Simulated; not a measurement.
# Si8Li4Ca4, PBE: a self-consistent calculation at fixed positions

Program: an electronic-structure code (development build), plane waves with its own PAW datasets. The cell is strained, with displaced atoms. It was generated, and needn't be a real material.

## Input

Lengths are in Å, energies in eV and positions fractional. Keys for the starting density, mixing and convergence are left out.

```yaml
crystal:
  lattice:
    - [8.112177, -0.03266, 0.004074]
    - [-0.015552, 3.929677, -0.001909]
    - [0.005457, -0.005371, 10.981447]
  atoms:
    - { symbol: Si, position: [0.21889, 0.25437, 0.394681] }
    - { symbol: Si, position: [0.279888, 0.733927, 0.91158] }
    - { symbol: Si, position: [0.719031, 0.243487, 0.072254] }
    - { symbol: Si, position: [0.78866, 0.731561, 0.581432] }
    - { symbol: Li, position: [0.983673, 0.301865, 0.59561] }
    - { symbol: Li, position: [0.514414, 0.757783, 0.104272] }
    - { symbol: Li, position: [0.515396, 0.282793, 0.883347] }
    - { symbol: Li, position: [0.987858, 0.804599, 0.385659] }
    - { symbol: Si, position: [0.662363, 0.243341, 0.659582] }
    - { symbol: Si, position: [0.856038, 0.743444, 0.187282] }
    - { symbol: Si, position: [0.141485, 0.229211, 0.839171] }
    - { symbol: Si, position: [0.331278, 0.754847, 0.333253] }
    - { symbol: Ca, position: [0.150243, 0.239058, 0.151211] }
    - { symbol: Ca, position: [0.387281, 0.763189, 0.612682] }
    - { symbol: Ca, position: [0.645554, 0.182193, 0.376837] }
    - { symbol: Ca, position: [0.855581, 0.807635, 0.86746] }
kpoints:
  mp_grid: { grid: [3, 5, 2], shift: [0.5, 0.0, 0.0] }
magnetization:
  spin_polarized: false
scf:
  occupations: { method: fermi_dirac }
  lower_state_search: "off"
hamiltonian:
  pseudopotentials: { kind: paw }
  xc: pbe
basis:
  ecutwfc: 420
```

## Result

- Free energy: -13177.1336 eV per cell, -823.5709 eV per atom (its zero depends on the PAW datasets)
- Energy extrapolated to zero smearing: -13177.0391 eV per cell
- Valence electrons: 84
- k-points at the start of the run: 16
- Spin: not polarised

Electrons near each atom are the smooth valence density's integral over a sphere (radii in Å: Si 1.40, Li 1.40, Ca 1.40). The spheres may overlap, only waves up to 11 Å⁻¹ are summed, and the values aren't ionic charges.

| Atom | Electrons |
|---|---|
| Si 1 | 3.50 |
| Si 2 | 3.24 |
| Si 3 | 3.16 |
| Si 4 | 3.40 |
| Li 5 | 2.78 |
| Li 6 | 2.70 |
| Li 7 | 2.68 |
| Li 8 | 2.85 |
| Si 9 | 3.38 |
| Si 10 | 3.15 |
| Si 11 | 3.25 |
| Si 12 | 3.47 |
| Ca 13 | 8.46 |
| Ca 14 | 8.40 |
| Ca 15 | 8.41 |
| Ca 16 | 8.42 |

Long-wave Fourier components of the smooth valence density, as its integral over the cell times exp(-iG·r), in electrons:

| h k l | d, Å | Re | Im |
|---|---|---|---|
| 0 0 1 | 10.981 | -2.31 | -1.76 |
| 1 0 0 | 8.112 | -0.48 | 2.03 |
| 1 0 1 | 6.528 | 5.24 | -1.98 |
| 1 0 -1 | 6.522 | 11.2 | 0.77 |
| 0 0 2 | 5.491 | -0.48 | 1.74 |
| 1 0 2 | 4.549 | -10.5 | 3.60 |
| 1 0 -2 | 4.545 | 4.18 | -0.23 |
| 2 0 0 | 4.056 | -6.07 | 0.29 |
| 0 1 0 | 3.930 | 5.91 | 0.18 |
| 2 0 1 | 3.806 | -16.0 | 1.31 |
| 2 0 -1 | 3.804 | 12.8 | -3.97 |
| 0 1 -1 | 3.701 | 9.86 | 0.74 |
| 0 1 1 | 3.699 | -11.0 | -1.84 |
| 0 0 3 | 3.660 | -3.03 | 4.13 |

This state isn't known to be the ground state.
